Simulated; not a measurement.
# Co4Rh4As4, PBE: a self-consistent calculation at fixed positions

Program: an electronic-structure code (development build), plane waves with its own PAW datasets. The cell is strained, with displaced atoms. It was generated, and needn't be a real material.

## Input

Lengths are in Å, energies in eV and positions fractional. Keys for the starting density, mixing and convergence are left out.

```yaml
crystal:
  lattice:
    - [5.966655, -0.130193, 0.080279]
    - [-0.08241, 3.715871, 0.069715]
    - [0.09535, 0.130814, 6.925919]
  atoms:
    - { symbol: Co, position: [0.864364, 0.241903, 0.061105] }
    - { symbol: Co, position: [0.641149, 0.747795, 0.555479] }
    - { symbol: Co, position: [0.356286, 0.243777, 0.436428] }
    - { symbol: Co, position: [0.147072, 0.750847, 0.941849] }
    - { symbol: Rh, position: [0.962659, 0.266693, 0.683653] }
    - { symbol: Rh, position: [0.528946, 0.746662, 0.178381] }
    - { symbol: Rh, position: [0.467895, 0.2522, 0.822147] }
    - { symbol: Rh, position: [0.032425, 0.759178, 0.320911] }
    - { symbol: As, position: [0.245239, 0.240339, 0.123571] }
    - { symbol: As, position: [0.263862, 0.744174, 0.622426] }
    - { symbol: As, position: [0.758193, 0.238854, 0.380739] }
    - { symbol: As, position: [0.747707, 0.756344, 0.874078] }
kpoints:
  mp_grid: { grid: [3, 5, 3], shift: [0.5, 0.5, 0.5] }
magnetization:
  spin_polarized: false
scf:
  occupations: { method: fermi_dirac }
  lower_state_search: "off"
hamiltonian:
  pseudopotentials: { kind: paw }
  xc: pbe
basis:
  ecutwfc: 420
```

## Result

- Free energy: -65543.7866 eV per cell, -5461.9822 eV per atom (its zero depends on the PAW datasets)
- Energy extrapolated to zero smearing: -65543.6097 eV per cell
- Valence electrons: 196
- k-points at the start of the run: 23
- Spin: not polarised

Electrons near each atom are the smooth valence density's integral over a sphere (radii in Å: Co 1.39, Rh 1.40, As 1.40). The spheres may overlap, only waves up to 11 Å⁻¹ are summed, and the values aren't ionic charges.

| Atom | Electrons |
|---|---|
| Co 1 | 17.21 |
| Co 2 | 17.31 |
| Co 3 | 17.23 |
| Co 4 | 17.19 |
| Rh 5 | 16.40 |
| Rh 6 | 16.38 |
| Rh 7 | 16.44 |
| Rh 8 | 16.45 |
| As 9 | 14.79 |
| As 10 | 14.72 |
| As 11 | 14.74 |
| As 12 | 14.67 |

Long-wave Fourier components of the smooth valence density, as its integral over the cell times exp(-iG·r), in electrons:

| h k l | d, Å | Re | Im |
|---|---|---|---|
| 0 0 1 | 6.920 | 0.11 | -0.53 |
| 1 0 0 | 5.960 | -0.28 | -0.67 |
| 1 0 1 | 4.581 | 10.8 | -2.83 |
| 1 0 -1 | 4.454 | 13.2 | 0.19 |
| 0 1 0 | 3.711 | 1.64 | 0.10 |
| 0 0 2 | 3.460 | 10.5 | 1.10 |
| 0 1 1 | 3.324 | -6.35 | -3.56 |
| 0 1 -1 | 3.219 | 8.25 | 2.55 |
| 1 -1 0 | 3.216 | -0.17 | 3.11 |
| 1 1 0 | 3.089 | 0.62 | -2.29 |
| 1 0 2 | 3.030 | -7.01 | 0.02 |
| 2 0 0 | 2.980 | -11.1 | 3.16 |
| 1 0 -2 | 2.956 | 5.84 | -0.36 |
| 1 -1 -1 | 2.937 | -2.95 | 2.33 |

This state isn't known to be the ground state.
